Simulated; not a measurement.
# PIr2, ωPBEh: a self-consistent calculation at fixed positions

Program: an electronic-structure code (development build), plane waves with its own PAW datasets. The cell is strained, with displaced atoms. It was generated, and needn't be a real material.

## Input

Lengths are in Å, energies in eV and positions fractional. Keys for the starting density, mixing and convergence are left out.

```yaml
crystal:
  lattice:
    - [0.071913, 2.752007, 2.703737]
    - [2.83386, 0.017752, 2.757899]
    - [2.848927, 2.821236, 0.002685]
  atoms:
    - { symbol: P, position: [0.028265, 0.045591, 0.926986] }
    - { symbol: Ir, position: [0.235598, 0.229387, 0.290832] }
    - { symbol: Ir, position: [0.799978, 0.761016, 0.652079] }
kpoints:
  mp_grid: { grid: [4, 3, 3], shift: [0, 0, 0] }
magnetization:
  spin_polarized: false
scf:
  occupations: { method: fermi_dirac }
hamiltonian:
  pseudopotentials: { kind: paw }
  xc: wpbeh
basis:
  ecutwfc: 420
```

## Result

The hybrid ran on the mesh above. Its free energy and density were then corrected to a 6×6×6 mesh, by adding the change that a PBE run showed between the two meshes.

- Free energy: -24608.6749 eV per cell, -8202.8916 eV per atom (its zero depends on the PAW datasets)
- Valence electrons: 39
- k-points at the start of the run: 19
- Spin: not polarised

Electrons near each atom are the smooth valence density's integral over a sphere (radii in Å: P 1.39, Ir 1.40). The spheres may overlap, only waves up to 11 Å⁻¹ are summed, and the values aren't ionic charges.

| Atom | Electrons |
|---|---|
| P 1 | 6.06 |
| Ir 2 | 16.61 |
| Ir 3 | 16.51 |

Long-wave Fourier components of the smooth valence density, as its integral over the cell times exp(-iG·r), in electrons:

| h k l | d, Å | Re | Im |
|---|---|---|---|
| 1 1 1 | 3.233 | 4.87 | 0.28 |
| 0 0 1 | 3.229 | -7.16 | -0.72 |
| 0 1 0 | 3.208 | 4.00 | -0.49 |
| 1 0 0 | 3.124 | 5.99 | -0.80 |
| 0 1 1 | 2.804 | -15.7 | -3.37 |
| 1 0 1 | 2.776 | -16.4 | -0.74 |
| 1 1 0 | 2.729 | -15.9 | 0.70 |
| 1 1 2 | 2.005 | 9.44 | 2.73 |
| 1 2 1 | 1.976 | 11.3 | 1.32 |
| 0 1 -1 | 1.965 | 9.43 | -1.56 |
| 1 -1 0 | 1.943 | 10.9 | -1.49 |
| 1 0 -1 | 1.935 | 8.30 | -2.55 |
| 2 1 1 | 1.928 | 10.8 | -0.20 |
| 1 2 2 | 1.707 | -3.64 | -1.14 |

This state isn't known to be the ground state.
